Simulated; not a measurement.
# SeCs2Cl6, r2SCAN: a self-consistent calculation at fixed positions

Program: an electronic-structure code (development build), plane waves with its own PAW datasets. The cell is a slab in vacuum. It was generated, and needn't be a real material.

## Input

Lengths are in Å, energies in eV and positions fractional. Keys for the starting density, mixing and convergence are left out.

```yaml
crystal:
  lattice:
    - [7.205237, 0.0, 0.0]
    - [3.003358, 6.378701, 0.0]
    - [0.0, 0.0, 18.365391]
  atoms:
    - { symbol: Se, position: [0.054532, 0.037634, 0.031009] }
    - { symbol: Cs, position: [0.380756, 0.361959, 0.131322] }
    - { symbol: Cs, position: [0.090995, 0.013852, 0.304296] }
    - { symbol: Cl, position: [0.362198, 0.880012, 0.115944] }
    - { symbol: Cl, position: [0.575, 0.520636, 0.302101] }
    - { symbol: Cl, position: [0.130967, 0.4958, 0.278543] }
    - { symbol: Cl, position: [0.906405, 0.855824, 0.122685] }
    - { symbol: Cl, position: [0.949124, 0.319781, 0.124478] }
    - { symbol: Cl, position: [0.573267, 0.017958, 0.289118] }
kpoints:
  mp_grid: { grid: [3, 3, 1], shift: [0.0, 0.0, 0.0] }
magnetization:
  spin_polarized: false
scf:
  occupations: { method: fermi_dirac, width: 0.0496 }
  lower_state_search: "off"
hamiltonian:
  pseudopotentials: { kind: paw }
  xc: r2scan
basis:
  ecutwfc: 500
```

## Result

- Free energy: -23356.9660 eV per cell, -2595.2184 eV per atom (its zero depends on the PAW datasets)
- Energy extrapolated to zero smearing: -23356.8958 eV per cell
- Valence electrons: 76
- k-points at the start of the run: 5
- Spin: not polarised

Electrons near each atom are the smooth valence density's integral over a sphere (radii in Å: Se 1.40, Cs 1.40, Cl 1.28). The spheres may overlap, only waves up to 11 Å⁻¹ are summed, and the values aren't ionic charges.

| Atom | Electrons |
|---|---|
| Se 1 | 14.54 |
| Cs 2 | 6.69 |
| Cs 3 | 6.67 |
| Cl 4 | 6.06 |
| Cl 5 | 5.98 |
| Cl 6 | 6.05 |
| Cl 7 | 6.03 |
| Cl 8 | 6.05 |
| Cl 9 | 6.01 |

Long-wave Fourier components of the smooth valence density, as its integral over the cell times exp(-iG·r), in electrons:

| h k l | d, Å | Re | Im |
|---|---|---|---|
| 0 0 1 | 18.365 | 28.1 | -52.0 |
| 0 0 2 | 9.183 | -9.03 | -18.7 |
| 1 0 0 | 6.519 | 14.2 | -11.4 |
| 0 1 0 | 6.379 | 15.6 | -5.62 |
| 1 0 1 | 6.143 | 8.85 | -9.75 |
| 1 0 -1 | 6.143 | 21.1 | -4.16 |
| 0 0 3 | 6.122 | 12.9 | -9.08 |
| 0 1 1 | 6.026 | 11.4 | -7.43 |
| 0 1 -1 | 6.026 | 16.8 | -0.30 |
| 1 1 0 | 6.017 | 12.2 | -6.85 |
| 1 1 1 | 5.718 | 9.78 | -9.13 |
| 1 1 -1 | 5.718 | 10.2 | -4.18 |
| 1 0 2 | 5.316 | 8.42 | -9.94 |
| 1 0 -2 | 5.316 | 17.5 | 5.82 |

This state isn't known to be the ground state.
